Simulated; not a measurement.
# YRh3B, r2SCAN: a self-consistent calculation at fixed positions

Program: an electronic-structure code (development build), plane waves with its own PAW datasets. The cell is strained, with displaced atoms. It was generated, and needn't be a real material.

## Input

Lengths are in Å, energies in eV and positions fractional. Keys for the starting density, mixing and convergence are left out.

```yaml
crystal:
  lattice:
    - [4.066083, -0.122797, -0.060869]
    - [-0.122797, 4.063683, 0.058998]
    - [-0.060869, 0.058998, 4.148036]
  atoms:
    - { symbol: "Y", position: [0.978004, 0.017919, 0.014581] }
    - { symbol: Rh, position: [0.970781, 0.486601, 0.503087] }
    - { symbol: Rh, position: [0.490922, 0.00189, 0.50957] }
    - { symbol: Rh, position: [0.496168, 0.480862, 0.965614] }
    - { symbol: B, position: [0.482432, 0.485313, 0.486431] }
kpoints:
  mp_grid: { grid: [5, 5, 4], shift: [0.0, 0.0, 0.5] }
magnetization:
  spin_polarized: false
scf:
  occupations: { method: fermi_dirac, width: 0.0123 }
  lower_state_search: "off"
hamiltonian:
  pseudopotentials: { kind: paw }
  xc: r2scan
basis:
  ecutwfc: 500
```

## Result

- Free energy: -23265.6084 eV per cell, -4653.1217 eV per atom (its zero depends on the PAW datasets)
- Energy extrapolated to zero smearing: -23265.6072 eV per cell
- Valence electrons: 65
- k-points at the start of the run: 50
- Spin: not polarised

Electrons near each atom are the smooth valence density's integral over a sphere (radii in Å: Y 1.40, Rh 1.40, B 1.15). The spheres may overlap, only waves up to 11 Å⁻¹ are summed, and the values aren't ionic charges.

| Atom | Electrons |
|---|---|
| Y 1 | 9.10 |
| Rh 2 | 16.72 |
| Rh 3 | 16.72 |
| Rh 4 | 16.69 |
| B 5 | 3.72 |

Long-wave Fourier components of the smooth valence density, as its integral over the cell times exp(-iG·r), in electrons:

| h k l | d, Å | Re | Im |
|---|---|---|---|
| 0 0 1 | 4.146 | -8.34 | 3.08 |
| 1 0 0 | 4.059 | -8.22 | 2.11 |
| 0 1 0 | 4.057 | -7.86 | -3.83 |
| 1 -1 0 | 2.959 | -4.26 | -1.51 |
| 1 0 -1 | 2.942 | -3.92 | 2.33 |
| 0 1 1 | 2.940 | -3.66 | -2.86 |
| 0 1 -1 | 2.861 | -4.11 | 1.48 |
| 1 0 1 | 2.860 | -3.70 | -3.72 |
| 1 1 0 | 2.788 | -3.85 | -1.30 |
| 1 -1 -1 | 2.456 | 28.6 | 0.88 |
| 1 -1 1 | 2.364 | 28.0 | 2.31 |
| 1 1 -1 | 2.314 | 26.9 | 2.89 |
| 1 1 1 | 2.312 | 26.6 | 4.32 |
| 0 0 2 | 2.073 | 23.9 | 1.42 |

This state isn't known to be the ground state.
